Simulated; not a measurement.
# Mn2Al2F10, r2SCAN: a self-consistent calculation at fixed positions

Program: an electronic-structure code (development build), plane waves with its own PAW datasets. The cell is strained, with displaced atoms. It was generated, and needn't be a real material.

## Input

Lengths are in Å, energies in eV and positions fractional. Keys for the starting density, mixing and convergence are left out.

```yaml
crystal:
  lattice:
    - [3.531176, 0.074204, -0.00974]
    - [1.663569, -4.764524, -0.057733]
    - [0.02592, -0.102325, -9.511364]
  atoms:
    - { symbol: Mn, position: [0.502276, 0.999407, 0.002774] }
    - { symbol: Mn, position: [0.496072, 0.003067, 0.500947] }
    - { symbol: Al, position: [0.206157, 0.582318, 0.750005] }
    - { symbol: Al, position: [0.787671, 0.409604, 0.247702] }
    - { symbol: F, position: [0.317879, 0.339051, 0.880681] }
    - { symbol: F, position: [0.668877, 0.66217, 0.386416] }
    - { symbol: F, position: [0.663854, 0.657336, 0.117218] }
    - { symbol: F, position: [0.333996, 0.337151, 0.6171] }
    - { symbol: F, position: [0.056516, 0.856442, 0.881473] }
    - { symbol: F, position: [0.945802, 0.145695, 0.386517] }
    - { symbol: F, position: [0.920939, 0.140952, 0.114881] }
    - { symbol: F, position: [0.075966, 0.851334, 0.614008] }
    - { symbol: F, position: [0.686646, 0.619178, 0.748652] }
    - { symbol: F, position: [0.30257, 0.386969, 0.248062] }
kpoints:
  mp_grid: { grid: [5, 4, 2], shift: [0.5, 0.5, 0.5] }
magnetization:
  spin_polarized: false
scf:
  occupations: { method: methfessel_paxton, width: 0.211 }
  lower_state_search: "off"
hamiltonian:
  pseudopotentials: { kind: paw }
  xc: r2scan
basis:
  ecutwfc: 500
```

## Result

- Free energy: -16996.8862 eV per cell, -1214.0633 eV per atom (its zero depends on the PAW datasets)
- Energy extrapolated to zero smearing: -16996.8700 eV per cell
- Valence electrons: 106
- k-points at the start of the run: 20
- Spin: not polarised

Electrons near each atom are the smooth valence density's integral over a sphere (radii in Å: Mn 1.40, Al 1.40, F 0.96). The spheres may overlap, only waves up to 11 Å⁻¹ are summed, and the values aren't ionic charges.

| Atom | Electrons |
|---|---|
| Mn 1 | 14.25 |
| Mn 2 | 14.25 |
| Al 3 | 5.34 |
| Al 4 | 5.12 |
| F 5 | 6.84 |
| F 6 | 6.80 |
| F 7 | 6.84 |
| F 8 | 6.82 |
| F 9 | 6.78 |
| F 10 | 6.79 |
| F 11 | 6.79 |
| F 12 | 6.79 |
| F 13 | 6.88 |
| F 14 | 6.88 |

Long-wave Fourier components of the smooth valence density, as the integral over the cell of the density times exp(-iG·r), in electrons:

| h k l | d, Å | Re | Im |
|---|---|---|---|
| 0 0 1 | 9.509 | -0.29 | 0.17 |
| 0 1 0 | 4.798 | 15.3 | 0.01 |
| 0 0 2 | 4.755 | 15.4 | -0.86 |
| 0 1 1 | 4.322 | -8.22 | -0.01 |
| 0 1 -1 | 4.246 | 8.23 | 0.07 |
| 0 1 2 | 3.415 | 32.2 | -0.39 |
| 1 0 0 | 3.358 | -15.7 | -0.49 |
| 0 1 -2 | 3.341 | 31.7 | 0.00 |
| 1 1 0 | 3.267 | -16.4 | -0.11 |
| 0 0 3 | 3.170 | -1.12 | -0.99 |
| 1 0 -1 | 3.168 | -9.53 | 0.98 |
| 1 0 1 | 3.165 | 9.78 | 1.31 |
| 1 1 1 | 3.103 | -10.4 | 0.80 |
| 1 1 -1 | 3.078 | 10.4 | 1.18 |

This state isn't known to be the ground state. Spin polarisation was switched off, and a magnetic state may lie much lower.
